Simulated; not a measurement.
# Ru2CaSb2, PBE +U: a self-consistent calculation at fixed positions

Program: an electronic-structure code (development build), plane waves with its own PAW datasets. The cell is a known structure type with other elements put in, then strained and with its atoms displaced. It was generated, and needn't be a real material.

## Input

Lengths are in Å, energies in eV and positions fractional. Keys for the starting density, mixing and convergence are left out.

```yaml
crystal:
  lattice:
    - [-0.000442, 4.50516, -0.001394]
    - [4.505369, -0.000442, -0.001709]
    - [2.25442, 2.253955, -5.151163]
  atoms:
    - { symbol: Ru, position: [0.725904, 0.260276, 0.488197], spin: 2, spin_axis: [-0.58262, -0.74338, 0.32855] }
    - { symbol: Ru, position: [0.26881, 0.76265, 0.513694], spin: 2, spin_axis: [-0.81201, 0.44865, 0.37329] }
    - { symbol: Ca, position: [0.982029, 0.067378, 0.008912] }
    - { symbol: Sb, position: [0.389598, 0.377866, 0.293807] }
    - { symbol: Sb, position: [0.547179, 0.664745, 0.791582] }
kpoints:
  mp_grid: { grid: [4, 4, 4], shift: [0.0, 0.0, 0.0] }
magnetization:
  noncollinear: true
  spin_orbit: false
scf:
  occupations: { method: fermi_dirac }
hamiltonian:
  pseudopotentials: { kind: paw }
  xc: pbe
  hubbard:
    projectors: all-electron-ortho-atomic
    sites: [{ species: Ru, l: d, u_eff: 2.84 }]
basis:
  ecutwfc: 420
```

## Result

- Free energy: -26537.8100 eV per cell, -5307.5620 eV per atom (its zero depends on the PAW datasets)
- Energy extrapolated to zero smearing: -26537.7758 eV per cell
- Valence electrons: 72
- k-points at the start of the run: 64
- Spin: spinor wavefunctions, with every site's spin moment under 0.01 μB

Electrons near each atom are the smooth valence density's integral over a sphere (radii in Å: Ru 1.40, Ca 1.40, Sb 1.40). The spheres may overlap, only waves up to 11 Å⁻¹ are summed, and the values aren't ionic charges.

| Atom | Electrons |
|---|---|
| Ru 1 | 15.52 |
| Ru 2 | 15.42 |
| Ca 3 | 8.42 |
| Sb 4 | 13.79 |
| Sb 5 | 13.46 |

Eigenvalues of the Hubbard occupation matrices (spin and orbital together):

- Ru 1 4d: 0.65 0.65 0.78 0.78 0.82 0.82 0.85 0.85 0.87 0.87
- Ru 2 4d: 0.65 0.65 0.77 0.77 0.83 0.83 0.85 0.85 0.86 0.86

Long-wave Fourier components of the smooth valence density, as its integral over the cell times exp(-iG·r), in electrons:

| h k l | d, Å | Re | Im |
|---|---|---|---|
| 0 0 1 | 5.150 | -19.2 | -0.25 |
| 0 1 1 | 4.129 | -11.7 | 3.62 |
| 1 0 1 | 4.128 | 1.99 | 1.16 |
| 1 0 0 | 4.127 | -15.3 | -3.05 |
| 0 1 0 | 4.127 | -6.98 | -1.09 |
| 1 -1 0 | 3.186 | 0.83 | 6.79 |
| 1 1 1 | 3.185 | 3.34 | -4.62 |
| 0 1 2 | 2.732 | 15.4 | -9.26 |
| 1 0 2 | 2.731 | 13.5 | -4.81 |
| 1 0 -1 | 2.730 | 13.0 | 4.39 |
| 0 1 -1 | 2.730 | 18.8 | -0.20 |
| 1 1 2 | 2.710 | 18.7 | -1.83 |
| 1 -1 -1 | 2.709 | 26.9 | 8.07 |
| 1 -1 1 | 2.709 | 15.2 | 3.36 |

This state isn't known to be the ground state.
